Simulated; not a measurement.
# Se2CuK, PBE: a self-consistent calculation at fixed positions

Program: an electronic-structure code (development build), plane waves with its own PAW datasets. The cell is a known structure type with other elements put in, then strained and with its atoms displaced. It was generated, and needn't be a real material.

## Input

Lengths are in Å, energies in eV and positions fractional. Keys for the starting density, mixing and convergence are left out.

```yaml
crystal:
  lattice:
    - [0.000753, 3.88776, 0.001168]
    - [3.367227, -1.943228, -0.000442]
    - [-1.120866, 1.941391, -7.562493]
  atoms:
    - { symbol: Se, position: [0.738118, 0.721039, 0.203653] }
    - { symbol: Se, position: [0.187501, 0.244617, 0.823221] }
    - { symbol: Cu, position: [0.510954, 0.016847, 0.995049] }
    - { symbol: K, position: [0.037456, 0.486471, 0.491765] }
kpoints:
  mp_grid: { grid: [5, 5, 3], shift: [0.5, 0.5, 0.5] }
magnetization:
  spin_polarized: false
scf:
  occupations: { method: fermi_dirac }
  lower_state_search: "off"
hamiltonian:
  pseudopotentials: { kind: paw }
  xc: pbe
basis:
  ecutwfc: 420
```

## Result

- Free energy: -19102.2126 eV per cell, -4775.5532 eV per atom (its zero depends on the PAW datasets)
- Energy extrapolated to zero smearing: -19102.1289 eV per cell
- Valence electrons: 60
- k-points at the start of the run: 38
- Spin: not polarised

Electrons near each atom are the smooth valence density's integral over a sphere (radii in Å: Se 1.40, Cu 1.40, K 1.40). The spheres may overlap, only waves up to 11 Å⁻¹ are summed, and the values aren't ionic charges.

| Atom | Electrons |
|---|---|
| Se 1 | 14.89 |
| Se 2 | 14.92 |
| Cu 3 | 18.27 |
| K 4 | 7.89 |

Long-wave Fourier components of the smooth valence density, as its integral over the cell times exp(-iG·r), in electrons:

| h k l | d, Å | Re | Im |
|---|---|---|---|
| 0 0 1 | 7.563 | 21.1 | -0.79 |
| 0 0 2 | 3.781 | 3.86 | 4.65 |
| 1 0 0 | 3.331 | -6.16 | 0.60 |
| 0 1 0 | 3.331 | 7.85 | -2.24 |
| 1 -1 1 | 3.330 | -6.49 | -2.37 |
| 0 1 -1 | 3.228 | -1.17 | -6.04 |
| 1 0 1 | 3.228 | 1.77 | 4.87 |
| 1 -1 0 | 3.228 | 1.98 | 3.94 |
| 1 0 -1 | 2.896 | -36.2 | -2.90 |
| 0 1 1 | 2.896 | 38.2 | 0.04 |
| 1 -1 2 | 2.894 | -37.4 | 0.43 |
| 1 -1 -1 | 2.704 | 1.73 | 0.69 |
| 0 1 -2 | 2.704 | -3.11 | -5.71 |
| 1 0 2 | 2.704 | 1.94 | 0.21 |

This state isn't known to be the ground state.
